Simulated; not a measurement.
# Hg2Cl4, a composed functional: a self-consistent calculation at fixed positions

Program: an electronic-structure code (development build), plane waves with its own PAW datasets. The cell is a known structure type with other elements put in, at an estimated volume, with no exact symmetry. It was generated, and needn't be a real material.

## Input

Lengths are in Å, energies in eV and positions fractional. Keys for the starting density, mixing and convergence are left out.

```yaml
crystal:
  lattice:
    - [2.20822481, 3.22995386, -0.01441994]
    - [2.20399911, -3.22707876, 0.01923647]
    - [-0.01298239, 0.06173058, -11.87078482]
  atoms:
    - { symbol: Hg, position: [0.167263, 0.857432, 0.508514] }
    - { symbol: Hg, position: [0.878532, 0.131559, 0.990476] }
    - { symbol: Cl, position: [0.959799, 0.117852, 0.641523] }
    - { symbol: Cl, position: [0.167668, 0.905492, 0.141756] }
    - { symbol: Cl, position: [0.578886, 0.370223, 0.864635] }
    - { symbol: Cl, position: [0.437639, 0.569252, 0.369958] }
kpoints:
  mp_grid: { grid: [5, 5, 2], shift: [0.5, 0.5, 0.5] }
magnetization:
  spin_polarized: false
scf:
  occupations: { method: fermi_dirac, width: 0.0583 }
  lower_state_search: "off"
hamiltonian:
  pseudopotentials: { kind: paw }
  xc: { exchange: { rpw86: 0.76, rpbe: 0.24 }, correlation: lyp }
basis:
  ecutwfc: 420
```

## Result

- Free energy: -32105.2587 eV per cell, -5350.8765 eV per atom (its zero depends on the PAW datasets)
- Energy extrapolated to zero smearing: -32105.2587 eV per cell
- Valence electrons: 68
- k-points at the start of the run: 25
- Spin: not polarised

Electrons near each atom are the smooth valence density's integral over a sphere (radii in Å: Hg 1.40, Cl 1.28). The spheres may overlap, only waves up to 11 Å⁻¹ are summed, and the values aren't ionic charges.

| Atom | Electrons |
|---|---|
| Hg 1 | 18.62 |
| Hg 2 | 18.49 |
| Cl 3 | 6.32 |
| Cl 4 | 6.12 |
| Cl 5 | 6.22 |
| Cl 6 | 6.15 |

Long-wave Fourier components of the smooth valence density, as the integral over the cell of the density times exp(-iG·r), in electrons:

| h k l | d, Å | Re | Im |
|---|---|---|---|
| 0 0 1 | 11.870 | -0.18 | 2.28 |
| 0 0 2 | 5.935 | 30.8 | 0.37 |
| 0 0 3 | 3.957 | -0.34 | 4.66 |
| 1 0 0 | 3.645 | 15.9 | -4.81 |
| 0 1 0 | 3.641 | 18.4 | -1.20 |
| 1 0 1 | 3.489 | -4.12 | 23.6 |
| 0 1 -1 | 3.488 | -5.91 | -22.3 |
| 1 0 -1 | 3.481 | 8.28 | 18.5 |
| 0 1 1 | 3.473 | 9.20 | -19.5 |
| 1 -1 0 | 3.228 | 0.37 | -0.58 |
| 1 -1 1 | 3.123 | 1.24 | 16.6 |
| 0 1 -2 | 3.114 | 13.0 | 12.1 |
| 1 0 2 | 3.112 | 10.1 | -13.3 |
| 1 -1 -1 | 3.107 | 2.56 | 15.8 |

This state isn't known to be the ground state.
